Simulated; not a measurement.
# DyO6ReBa2, r2SCAN: a self-consistent calculation at fixed positions

Program: an electronic-structure code (development build), plane waves with its own PAW datasets. The cell is a slab in vacuum. It was generated, and needn't be a real material.

## Input

Lengths are in Å, energies in eV and positions fractional. Keys for the starting density, mixing and convergence are left out.

```yaml
crystal:
  lattice:
    - [6.077034, 0.0, 0.0]
    - [3.12336, -5.019244, 0.0]
    - [0.0, 0.0, 20.63707037]
  atoms:
    - { symbol: Dy, position: [0.782345, 0.813343, 0.58811983] }
    - { symbol: O, position: [0.315241, 0.286366, 0.41276038] }
    - { symbol: O, position: [0.468874, 0.978816, 0.52441126] }
    - { symbol: O, position: [0.973342, 0.981335, 0.53096556] }
    - { symbol: O, position: [0.796004, 0.294835, 0.41377036] }
    - { symbol: O, position: [0.971979, 0.459838, 0.53239715] }
    - { symbol: O, position: [0.267966, 0.800539, 0.41188017] }
    - { symbol: Re, position: [0.128794, 0.131018, 0.4703891] }
    - { symbol: Ba, position: [0.470309, 0.464938, 0.52694267] }
    - { symbol: Ba, position: [0.786673, 0.80114, 0.41250495] }
kpoints:
  mp_grid: { grid: [4, 4, 1], shift: [0.0, 0.5, 0.0] }
magnetization:
  spin_polarized: false
scf:
  occupations: { method: fermi_dirac }
hamiltonian:
  pseudopotentials: { kind: paw }
  xc: r2scan
efield:
  axis: 3
  dipole_correction: true
basis:
  ecutwfc: 500
```

## Result

- Free energy: -36839.6096 eV per cell, -3683.9610 eV per atom (its zero depends on the PAW datasets)
- Energy extrapolated to zero smearing: -36839.3482 eV per cell
- Valence electrons: 91
- k-points at the start of the run: 8
- Spin: not polarised

Electrons near each atom are the smooth valence density's integral over a sphere (radii in Å: Dy 1.40, O 0.95, Re 1.40, Ba 1.40). The spheres may overlap, only waves up to 11 Å⁻¹ are summed, and the values aren't ionic charges.

| Atom | Electrons |
|---|---|
| Dy 1 | 18.16 |
| O 2 | 5.50 |
| O 3 | 5.72 |
| O 4 | 5.69 |
| O 5 | 5.52 |
| O 6 | 5.69 |
| O 7 | 5.51 |
| Re 8 | 13.53 |
| Ba 9 | 7.33 |
| Ba 10 | 7.30 |

Long-wave Fourier components of the smooth valence density, as its integral over the cell times exp(-iG·r), in electrons:

| h k l | d, Å | Re | Im |
|---|---|---|---|
| 0 0 1 | 20.637 | -82.1 | -1.97 |
| 0 0 2 | 10.319 | 58.8 | 2.76 |
| 0 0 3 | 6.879 | -29.2 | -1.48 |
| 1 1 0 | 5.237 | -13.5 | -0.96 |
| 1 0 0 | 5.160 | 10.7 | 8.16 |
| 0 0 4 | 5.159 | 2.62 | -1.81 |
| 1 1 1 | 5.077 | 5.19 | -4.42 |
| 1 1 -1 | 5.077 | 17.7 | 9.07 |
| 0 1 0 | 5.019 | 14.5 | 5.61 |
| 1 0 1 | 5.005 | -19.5 | -5.26 |
| 1 0 -1 | 5.005 | -0.37 | -6.34 |
| 0 1 1 | 4.877 | -22.1 | -2.21 |
| 0 1 -1 | 4.877 | -4.36 | -4.72 |
| 1 1 2 | 4.670 | 4.88 | 5.55 |

This state isn't known to be the ground state.
